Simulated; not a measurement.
# GdPd3B, PBE: a self-consistent calculation at fixed positions

Program: an electronic-structure code (development build), plane waves with its own PAW datasets. The cell is strained, with displaced atoms. It was generated, and needn't be a real material.

## Input

Lengths are in Å, energies in eV and positions fractional. Keys for the starting density, mixing and convergence are left out.

```yaml
crystal:
  lattice:
    - [4.110346, 0.041832, 0.063199]
    - [0.041832, 4.277445, 0.005931]
    - [0.063199, 0.005931, 4.141427]
  atoms:
    - { symbol: Gd, position: [0.001681, 0.034309, 0.966488] }
    - { symbol: Pd, position: [0.000859, 0.516844, 0.514323] }
    - { symbol: Pd, position: [0.486664, 0.99003, 0.499583] }
    - { symbol: Pd, position: [0.506864, 0.475051, 0.987465] }
    - { symbol: B, position: [0.516915, 0.510306, 0.499159] }
kpoints:
  mp_grid: { grid: [5, 4, 4], shift: [0.0, 0.0, 0.5] }
magnetization:
  spin_polarized: true
scf:
  occupations: { method: fermi_dirac }
hamiltonian:
  pseudopotentials: { kind: paw }
  xc: pbe
basis:
  ecutwfc: 420
```

## Result

- Free energy: -30408.8742 eV per cell, -6081.7748 eV per atom (its zero depends on the PAW datasets)
- Energy extrapolated to zero smearing: -30408.8196 eV per cell
- Valence electrons: 75
- k-points at the start of the run: 40
- Spin: collinear
- Total spin moment of the cell: about 7.1 μB

Electrons near each atom are the smooth valence density's integral over a sphere (radii in Å: Gd 1.40, Pd 1.40, B 1.15). The spheres may overlap, only waves up to 11 Å⁻¹ are summed, and the values aren't ionic charges. The spin moments are the program's own, from other spheres that don't overlap.

| Atom | Electrons | Spin moment, μB |
|---|---|---|
| Gd 1 | 15.88 | 6.88 |
| Pd 2 | 17.71 | 0.01 |
| Pd 3 | 17.63 | 0.01 |
| Pd 4 | 17.69 | 0.01 |
| B 5 | 3.42 | 0.00 |

Long-wave Fourier components of the smooth valence density, as its integral over the cell times exp(-iG·r), in electrons:

| h k l | d, Å | Re | Im |
|---|---|---|---|
| 0 1 0 | 4.277 | -3.20 | -2.55 |
| 0 0 1 | 4.140 | -3.38 | 5.10 |
| 1 0 0 | 4.108 | -3.02 | -0.57 |
| 1 1 0 | 2.993 | -0.06 | -1.69 |
| 0 1 1 | 2.978 | 0.21 | -5.88 |
| 0 1 -1 | 2.971 | -0.80 | -6.18 |
| 1 0 1 | 2.962 | -0.10 | 3.59 |
| 1 -1 0 | 2.934 | -0.33 | -1.66 |
| 1 0 -1 | 2.873 | -0.14 | -1.02 |
| 1 1 1 | 2.453 | 36.0 | 1.41 |
| 1 -1 1 | 2.417 | 35.1 | 2.59 |
| 1 1 -1 | 2.398 | 34.7 | -1.85 |
| 1 -1 -1 | 2.371 | 34.6 | -0.64 |
| 0 2 0 | 2.138 | 30.8 | -1.26 |

This state isn't known to be the ground state.
